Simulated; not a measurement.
# Hg, r2SCAN: a self-consistent calculation at fixed positions

Program: an electronic-structure code (development build), plane waves with its own PAW datasets. The system is an isolated atom, molecule or cluster in a periodic box.

## Input

Lengths are in Å, energies in eV and positions fractional. Keys for the starting density, mixing and convergence are left out.

```yaml
crystal:
  lattice:
    - [11.339777, 0.0, 0.0]
    - [0.0, 11.612969, 0.0]
    - [0.0, 0.0, 10.189979]
  atoms:
    - { symbol: Hg, position: [0.442354, 0.306046, 0.624238] }
kpoints:
  mp_grid: { grid: [1, 1, 1], shift: [0.0, 0.0, 0.0] }
magnetization:
  spin_polarized: false
scf:
  occupations: { method: fermi_dirac }
  lower_state_search: "off"
hamiltonian:
  pseudopotentials: { kind: paw }
  xc: r2scan
basis:
  ecutwfc: 500
```

## Result

- Free energy: -13827.3587 eV per cell, -13827.3587 eV per atom (its zero depends on the PAW datasets)
- Energy extrapolated to zero smearing: -13827.3587 eV per cell
- Valence electrons: 20
- k-points at the start of the run: 1
- Spin: not polarised

Electrons near each atom are the smooth valence density's integral over a sphere (radii in Å: Hg 1.40). The spheres may overlap, only waves up to 11 Å⁻¹ are summed, and the values aren't ionic charges.

| Atom | Electrons |
|---|---|
| Hg 1 | 18.50 |

Long-wave Fourier components of the smooth valence density, as its integral over the cell times exp(-iG·r), in electrons:

| h k l | d, Å | Re | Im |
|---|---|---|---|
| 0 1 0 | 11.613 | -6.66 | -18.1 |
| 1 0 0 | 11.340 | -18.0 | -6.83 |
| 0 0 1 | 10.190 | -13.6 | 13.4 |
| 1 1 0 | 8.113 | -0.19 | 18.6 |
| 1 -1 0 | 8.113 | 12.2 | -14.1 |
| 0 1 1 | 7.659 | 16.7 | 7.84 |
| 0 1 -1 | 7.659 | -7.67 | 16.8 |
| 1 0 1 | 7.579 | 16.9 | -7.49 |
| 1 0 -1 | 7.579 | 7.65 | 16.8 |
| 1 1 1 | 6.347 | -12.4 | -12.8 |
| 1 1 -1 | 6.347 | 12.7 | -12.5 |
| 1 -1 1 | 6.347 | 1.18 | 17.8 |
| 1 -1 -1 | 6.347 | -17.8 | 1.35 |
| 0 2 0 | 5.806 | -13.3 | 11.3 |

This state isn't known to be the ground state.
